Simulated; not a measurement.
# ScO2Li, r2SCAN: a self-consistent calculation at fixed positions

Program: an electronic-structure code (development build), plane waves with its own PAW datasets. The cell is a known structure type with other elements put in, then strained and with its atoms displaced. It was generated, and needn't be a real material.

## Input

Lengths are in Å, energies in eV and positions fractional. Keys for the starting density, mixing and convergence are left out.

```yaml
crystal:
  lattice:
    - [2.990156, 0.01331, 0.002584]
    - [-1.483551, 2.586016, 0.002824]
    - [-1.486751, 0.865817, 5.199126]
  atoms:
    - { symbol: Sc, position: [0.519096, 0.51024, 0.485834] }
    - { symbol: O, position: [0.2696, 0.804464, 0.714996] }
    - { symbol: O, position: [0.805271, 0.278986, 0.271134] }
    - { symbol: Li, position: [0.024659, 0.036908, 0.992148] }
kpoints:
  mp_grid: { grid: [7, 7, 4], shift: [0.0, 0.5, 0.5] }
magnetization:
  spin_polarized: false
scf:
  occupations: { method: fermi_dirac, width: 0.1024 }
  lower_state_search: "off"
hamiltonian:
  pseudopotentials: { kind: paw }
  xc: r2scan
basis:
  ecutwfc: 500
```

## Result

- Free energy: -3490.2754 eV per cell, -872.5689 eV per atom (its zero depends on the PAW datasets)
- Energy extrapolated to zero smearing: -3490.2754 eV per cell
- Valence electrons: 26
- k-points at the start of the run: 98
- Spin: not polarised

Electrons near each atom are the smooth valence density's integral over a sphere (radii in Å: Sc 1.40, O 0.95, Li 1.40). The spheres may overlap, only waves up to 11 Å⁻¹ are summed, and the values aren't ionic charges.

| Atom | Electrons |
|---|---|
| Sc 1 | 10.39 |
| O 2 | 5.78 |
| O 3 | 5.81 |
| Li 4 | 2.88 |

Long-wave Fourier components of the smooth valence density, as the integral over the cell of the density times exp(-iG·r), in electrons:

| h k l | d, Å | Re | Im |
|---|---|---|---|
| 0 0 1 | 5.199 | -8.28 | -0.72 |
| 0 0 2 | 2.599 | -0.50 | 0.49 |
| 1 0 0 | 2.566 | -2.85 | 0.18 |
| 0 1 0 | 2.556 | -3.15 | -0.22 |
| 1 -1 -1 | 2.546 | -3.80 | 0.83 |
| 1 0 -1 | 2.465 | -0.74 | 0.73 |
| 0 1 1 | 2.462 | -0.71 | 1.53 |
| 1 -1 0 | 2.450 | -0.76 | -0.37 |
| 1 0 1 | 2.166 | 12.5 | -1.56 |
| 0 1 -1 | 2.156 | 12.2 | -3.11 |
| 1 -1 -2 | 2.152 | 12.6 | -1.48 |
| 0 1 2 | 1.997 | -0.91 | -0.95 |
| 1 0 -2 | 1.994 | -1.02 | 0.34 |
| 1 -1 1 | 1.988 | -0.35 | 0.22 |

This state isn't known to be the ground state.
